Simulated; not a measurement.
# Si2Se2Zr2, a composed functional: a self-consistent calculation at fixed positions

Program: an electronic-structure code (development build), plane waves with its own PAW datasets. The cell is strained, with displaced atoms. It was generated, and needn't be a real material.

## Input

Lengths are in Å, energies in eV and positions fractional. Keys for the starting density, mixing and convergence are left out.

```yaml
crystal:
  lattice:
    - [3.543821, 0.04588, 0.004772]
    - [0.04588, 3.582123, 0.037933]
    - [0.011007, 0.087507, 8.199058]
  atoms:
    - { symbol: Si, position: [0.969062, 0.001442, 0.970378] }
    - { symbol: Si, position: [0.610012, 0.458154, 0.022028] }
    - { symbol: Se, position: [0.445197, 0.023629, 0.636345] }
    - { symbol: Se, position: [0.172391, 0.48848, 0.41079] }
    - { symbol: Zr, position: [0.488571, 0.016035, 0.248568] }
    - { symbol: Zr, position: [0.985163, 0.495105, 0.724544] }
kpoints:
  mp_grid: { grid: [3, 3, 1], shift: [0, 0, 0] }
magnetization:
  spin_polarized: false
scf:
  occupations: { method: fermi_dirac }
hamiltonian:
  pseudopotentials: { kind: paw }
  xc: { preset: r2scan0, exx: 0.168 }
basis:
  ecutwfc: 500
```

## Result

The hybrid ran on the mesh above. Its free energy and density were then corrected to a 5×5×3 mesh, by adding the change that an r2SCAN run showed between the two meshes.

- Free energy: -20625.3179 eV per cell, -3437.5530 eV per atom (its zero depends on the PAW datasets)
- Valence electrons: 64
- k-points at the start of the run: 5
- Spin: not polarised

Electrons near each atom are the smooth valence density's integral over a sphere (radii in Å: Si 1.40, Se 1.40, Zr 1.40). The spheres may overlap, only waves up to 11 Å⁻¹ are summed, and the values aren't ionic charges.

| Atom | Electrons |
|---|---|
| Si 1 | 3.82 |
| Si 2 | 3.86 |
| Se 3 | 15.51 |
| Se 4 | 15.47 |
| Zr 5 | 10.24 |
| Zr 6 | 10.33 |

Long-wave Fourier components of the smooth valence density, as the integral over the cell of the density times exp(-iG·r), in electrons:

| h k l | d, Å | Re | Im |
|---|---|---|---|
| 0 0 1 | 8.198 | -17.5 | 3.39 |
| 0 0 2 | 4.099 | -7.85 | -3.57 |
| 0 1 0 | 3.581 | -0.10 | -4.10 |
| 1 0 0 | 3.543 | -5.32 | -13.2 |
| 0 1 1 | 3.307 | 3.77 | 3.68 |
| 0 1 -1 | 3.256 | 3.06 | -0.90 |
| 1 0 1 | 3.255 | -1.82 | 14.4 |
| 1 0 -1 | 3.249 | 5.19 | 10.1 |
| 0 0 3 | 2.733 | 13.3 | -4.07 |
| 0 1 2 | 2.725 | -7.02 | -16.9 |
| 1 0 2 | 2.683 | 8.76 | 9.93 |
| 1 0 -2 | 2.677 | -1.10 | -15.4 |
| 0 1 -2 | 2.669 | -4.97 | 17.4 |
| 1 1 0 | 2.551 | -23.1 | 5.76 |

This state isn't known to be the ground state.
